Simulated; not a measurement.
# Na2SrAl2, a composed functional: a self-consistent calculation at fixed positions

Program: an electronic-structure code (development build), plane waves with its own PAW datasets. The cell is a known structure type with other elements put in, then strained and with its atoms displaced. It was generated, and needn't be a real material.

## Input

Lengths are in Å, energies in eV and positions fractional. Keys for the starting density, mixing and convergence are left out.

```yaml
crystal:
  lattice:
    - [-0.031675, 4.189092, -0.023784]
    - [4.178573, -0.031675, 0.01171]
    - [2.05876, 2.108545, -5.190004]
  atoms:
    - { symbol: Na, position: [0.40446, 0.377489, 0.227732] }
    - { symbol: Na, position: [0.646779, 0.666208, 0.743895] }
    - { symbol: Sr, position: [0.016954, 0.000618, 0.01593] }
    - { symbol: Al, position: [0.728323, 0.267566, 0.50416] }
    - { symbol: Al, position: [0.280924, 0.759762, 0.495373] }
kpoints:
  mp_grid: { grid: [5, 5, 4], shift: [0.5, 0.0, 0.5] }
magnetization:
  spin_polarized: false
scf:
  occupations: { method: fermi_dirac }
  lower_state_search: "off"
hamiltonian:
  pseudopotentials: { kind: paw }
  xc: { exchange: r2scan, correlation: pbe }
basis:
  ecutwfc: 500
```

## Result

- Free energy: -7608.0616 eV per cell, -1521.6123 eV per atom (its zero depends on the PAW datasets)
- Energy extrapolated to zero smearing: -7608.0223 eV per cell
- Valence electrons: 34
- k-points at the start of the run: 50
- Spin: not polarised

Electrons near each atom are the smooth valence density's integral over a sphere (radii in Å: Na 1.40, Sr 1.40, Al 1.40). The spheres may overlap, only waves up to 11 Å⁻¹ are summed, and the values aren't ionic charges.

| Atom | Electrons |
|---|---|
| Na 1 | 8.79 |
| Na 2 | 8.86 |
| Sr 3 | 8.19 |
| Al 4 | 2.23 |
| Al 5 | 2.22 |

Long-wave Fourier components of the smooth valence density, as its integral over the cell times exp(-iG·r), in electrons:

| h k l | d, Å | Re | Im |
|---|---|---|---|
| 0 0 1 | 5.184 | 4.36 | -0.68 |
| 1 0 1 | 3.899 | -4.22 | -0.49 |
| 0 1 0 | 3.883 | -2.84 | 1.20 |
| 1 0 0 | 3.868 | -4.75 | 1.06 |
| 0 1 1 | 3.868 | -5.69 | -0.08 |
| 1 -1 0 | 2.981 | 16.5 | -0.84 |
| 1 1 1 | 2.936 | 16.0 | -3.51 |
| 1 0 2 | 2.681 | 11.9 | -1.04 |
| 0 1 -1 | 2.670 | 13.2 | -1.76 |
| 0 1 2 | 2.656 | 10.6 | -0.53 |
| 1 0 -1 | 2.651 | 12.0 | -2.04 |
| 1 -1 1 | 2.598 | 2.87 | -0.83 |
| 0 0 2 | 2.592 | -8.39 | -2.88 |
| 1 -1 -1 | 2.571 | 6.35 | -0.27 |

This state isn't known to be the ground state.
